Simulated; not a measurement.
# SnCs2I6, a composed functional: a self-consistent calculation at fixed positions

Program: an electronic-structure code (development build), plane waves with its own PAW datasets. The cell is a known structure type with other elements put in, then strained and with its atoms displaced. It was generated, and needn't be a real material.

## Input

Lengths are in Å, energies in eV and positions fractional. Keys for the starting density, mixing and convergence are left out.

```yaml
crystal:
  lattice:
    - [-0.213398, 5.70344, 5.907649]
    - [5.670761, -0.024639, 5.71889]
    - [5.633356, 5.477277, 0.012766]
  atoms:
    - { symbol: Sn, position: [0.027213, 0.979687, 0.016202] }
    - { symbol: Cs, position: [0.239944, 0.216595, 0.280462] }
    - { symbol: Cs, position: [0.776693, 0.724112, 0.738877] }
    - { symbol: I, position: [0.763377, 0.244361, 0.245439] }
    - { symbol: I, position: [0.252306, 0.765999, 0.223833] }
    - { symbol: I, position: [0.253352, 0.778075, 0.735945] }
    - { symbol: I, position: [0.751226, 0.217462, 0.780621] }
    - { symbol: I, position: [0.230775, 0.253375, 0.749901] }
    - { symbol: I, position: [0.715178, 0.793499, 0.239758] }
kpoints:
  mp_grid: { grid: [3, 3, 3], shift: [0.5, 0.5, 0.5] }
magnetization:
  spin_polarized: false
scf:
  occupations: { method: gaussian, width: 0.2919 }
  lower_state_search: "off"
hamiltonian:
  pseudopotentials: { kind: paw }
  xc: { exchange: r2scan, correlation: pbe }
basis:
  ecutwfc: 500
```

## Result

- Free energy: -62583.3694 eV per cell, -6953.7077 eV per atom (its zero depends on the PAW datasets)
- Energy extrapolated to zero smearing: -62583.3671 eV per cell
- Valence electrons: 134
- k-points at the start of the run: 14
- Spin: not polarised

Electrons near each atom are the smooth valence density's integral over a sphere (radii in Å: Sn 1.40, Cs 1.40, I 1.40). The spheres may overlap, only waves up to 11 Å⁻¹ are summed, and the values aren't ionic charges.

| Atom | Electrons |
|---|---|
| Sn 1 | 12.27 |
| Cs 2 | 6.70 |
| Cs 3 | 6.70 |
| I 4 | 15.14 |
| I 5 | 15.27 |
| I 6 | 15.16 |
| I 7 | 15.14 |
| I 8 | 15.16 |
| I 9 | 15.13 |

Long-wave Fourier components of the smooth valence density, as its integral over the cell times exp(-iG·r), in electrons:

| h k l | d, Å | Re | Im |
|---|---|---|---|
| 1 0 0 | 6.848 | 13.0 | -2.25 |
| 0 1 0 | 6.557 | 23.8 | 0.89 |
| 1 1 1 | 6.517 | 15.1 | -1.58 |
| 0 0 1 | 6.492 | 15.6 | -1.10 |
| 1 1 0 | 5.802 | 27.4 | -5.27 |
| 0 1 1 | 5.753 | 27.7 | -3.17 |
| 1 0 1 | 5.596 | 27.2 | 4.95 |
| 1 0 -1 | 4.146 | -6.27 | -1.23 |
| 1 -1 0 | 4.101 | -7.60 | 3.64 |
| 2 1 1 | 4.099 | -6.01 | -11.9 |
| 1 2 1 | 4.027 | -5.54 | 9.75 |
| 0 1 -1 | 3.961 | -4.84 | 4.15 |
| 1 1 2 | 3.927 | -5.87 | -0.31 |
| 2 1 0 | 3.562 | 1.76 | -2.23 |

This state isn't known to be the ground state.
